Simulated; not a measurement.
# Sn2Hg2Cu4S8, PBE: a self-consistent calculation at fixed positions

Program: an electronic-structure code (development build), plane waves with its own PAW datasets. The cell is a crystal's, with a point defect. It was generated, and needn't be a real material.

## Input

Lengths are in Å, energies in eV and positions fractional. Keys for the starting density, mixing and convergence are left out.

```yaml
crystal:
  lattice:
    - [-2.819844, 2.896315, 5.402786]
    - [5.540373, 0.010653, -0.056501]
    - [2.84115, 8.641578, -5.367503]
  atoms:
    - { symbol: Sn, position: [0.98511, 0.969481, 0.99522] }
    - { symbol: Hg, position: [0.498314, 0.014098, 0.505399] }
    - { symbol: Sn, position: [0.254481, 0.509642, 0.259817] }
    - { symbol: Hg, position: [0.806465, 0.524384, 0.730122] }
    - { symbol: Cu, position: [0.416352, 0.735234, 0.88606] }
    - { symbol: Cu, position: [0.874271, 0.785776, 0.346712] }
    - { symbol: Cu, position: [0.140545, 0.250807, 0.608543] }
    - { symbol: Cu, position: [0.602702, 0.267856, 0.111817] }
    - { symbol: S, position: [0.144129, 0.592599, 0.431894] }
    - { symbol: S, position: [0.628936, 0.577842, 0.907079] }
    - { symbol: S, position: [0.288164, 0.84218, 0.080688] }
    - { symbol: S, position: [0.83914, 0.860684, 0.591905] }
    - { symbol: S, position: [0.427562, 0.148008, 0.695167] }
    - { symbol: S, position: [0.924071, 0.112536, 0.205853] }
    - { symbol: S, position: [0.045187, 0.391776, 0.783478] }
    - { symbol: S, position: [0.58588, 0.441575, 0.273826] }
kpoints:
  mp_grid: { grid: [3, 4, 2], shift: [0.5, 0.0, 0.0] }
magnetization:
  spin_polarized: false
scf:
  occupations: { method: fermi_dirac }
  lower_state_search: "off"
hamiltonian:
  pseudopotentials: { kind: paw }
  xc: pbe
basis:
  ecutwfc: 420
```

## Result

- Free energy: -73389.3696 eV per cell, -4586.8356 eV per atom (its zero depends on the PAW datasets)
- Energy extrapolated to zero smearing: -73389.2959 eV per cell
- Valence electrons: 192
- k-points at the start of the run: 14
- Spin: not polarised

Electrons near each atom are the smooth valence density's integral over a sphere (radii in Å: Sn 1.40, Hg 1.40, Cu 1.40, S 1.32). The spheres may overlap, only waves up to 11 Å⁻¹ are summed, and the values aren't ionic charges.

| Atom | Electrons |
|---|---|
| Sn 1 | 12.14 |
| Hg 2 | 18.49 |
| Sn 3 | 12.60 |
| Hg 4 | 19.57 |
| Cu 5 | 18.74 |
| Cu 6 | 18.95 |
| Cu 7 | 18.78 |
| Cu 8 | 18.52 |
| S 9 | 5.45 |
| S 10 | 5.70 |
| S 11 | 5.57 |
| S 12 | 5.94 |
| S 13 | 5.37 |
| S 14 | 5.65 |
| S 15 | 5.90 |
| S 16 | 5.44 |

Long-wave Fourier components of the smooth valence density, as its integral over the cell times exp(-iG·r), in electrons:

| h k l | d, Å | Re | Im |
|---|---|---|---|
| 0 0 1 | 10.135 | -6.26 | 4.51 |
| 1 0 0 | 6.097 | -4.27 | 6.59 |
| 1 0 -1 | 5.365 | -17.7 | 3.01 |
| 1 0 1 | 5.094 | -10.1 | 5.45 |
| 0 0 2 | 5.068 | -3.49 | -6.36 |
| 1 -1 -1 | 4.964 | 2.67 | 3.62 |
| 0 1 0 | 4.882 | -3.61 | 4.15 |
| 1 -1 0 | 4.880 | 3.99 | -6.07 |
| 0 1 1 | 4.854 | -6.08 | -0.77 |
| 1 -1 -2 | 4.129 | 7.90 | 2.56 |
| 0 1 -1 | 4.051 | -9.57 | 13.5 |
| 1 0 -2 | 4.014 | -14.1 | -10.7 |
| 0 1 2 | 4.003 | -14.3 | -7.55 |
| 1 -1 1 | 3.988 | -10.4 | -5.86 |

This state isn't known to be the ground state.
